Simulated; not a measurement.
# TaBi2Te4, a composed functional: a self-consistent calculation at fixed positions

Program: an electronic-structure code (development build), plane waves with its own PAW datasets. The cell is a known structure type with other elements put in, at an estimated volume. It was generated, and needn't be a real material.

## Input

Lengths are in Å, energies in eV and positions fractional. Keys for the starting density, mixing and convergence are left out.

```yaml
crystal:
  lattice:
    - [2.182886, 3.780865, 0.0]
    - [-2.182886, 3.780865, 0.0]
    - [0.0, -2.520576, 13.737689]
  atoms:
    - { symbol: Ta, position: [0.0, 0.0, 0.0] }
    - { symbol: Bi, position: [0.4249, 0.4249, 0.2747] }
    - { symbol: Bi, position: [0.5751, 0.5751, 0.7253] }
    - { symbol: Te, position: [0.1333, 0.1333, 0.3999] }
    - { symbol: Te, position: [0.8667, 0.8667, 0.6001] }
    - { symbol: Te, position: [0.2944, 0.2944, 0.8832] }
    - { symbol: Te, position: [0.7056, 0.7056, 0.1168] }
kpoints:
  mp_grid: { grid: [3, 3, 1], shift: [0, 0, 0] }
magnetization:
  spin_polarized: false
scf:
  occupations: { method: cold, width: 0.0387 }
hamiltonian:
  pseudopotentials: { kind: paw }
  xc:
    exchange: pbe
    correlation: pbe
    exx: { coeff: 0.317, omega: 0.299 }
basis:
  ecutwfc: 420
```

## Result

The hybrid ran on the mesh above. Its free energy and density were then corrected to a 5×5×2 mesh, by adding the change that a PBE run showed between the two meshes.

- Free energy: -62676.8580 eV per cell, -8953.8369 eV per atom (its zero depends on the PAW datasets)
- Valence electrons: 107
- k-points at the start of the run: 4
- Spin: not polarised

Electrons near each atom are the smooth valence density's integral over a sphere (radii in Å: Ta 1.40, Bi 1.40, Te 1.40). The spheres may overlap, only waves up to 11 Å⁻¹ are summed, and the values aren't ionic charges.

| Atom | Electrons |
|---|---|
| Ta 1 | 10.78 |
| Bi 2 | 12.66 |
| Bi 3 | 12.66 |
| Te 4 | 14.02 |
| Te 5 | 14.02 |
| Te 6 | 14.12 |
| Te 7 | 14.12 |

Long-wave Fourier components of the smooth valence density, as its integral over the cell times exp(-iG·r), in electrons:

| h k l | d, Å | Re | Im |
|---|---|---|---|
| 0 0 1 | 13.738 | 6.00 | 0.00 |
| 0 0 2 | 6.869 | -1.77 | 0.00 |
| 0 0 3 | 4.579 | 12.2 | 0.00 |
| 0 1 0 | 3.765 | -0.24 | 0.00 |
| 1 0 0 | 3.765 | -0.24 | 0.00 |
| 1 1 -1 | 3.765 | -0.25 | 0.00 |
| 0 1 -1 | 3.719 | -1.79 | 0.00 |
| 1 0 -1 | 3.719 | -1.79 | 0.00 |
| 1 1 0 | 3.719 | -1.82 | 0.00 |
| 0 1 1 | 3.549 | -9.56 | 0.00 |
| 1 0 1 | 3.549 | -9.56 | 0.00 |
| 1 1 -2 | 3.549 | -9.58 | 0.00 |
| 1 1 1 | 3.437 | -11.0 | 0.00 |
| 0 1 -2 | 3.437 | -11.0 | 0.00 |

This state isn't known to be the ground state.
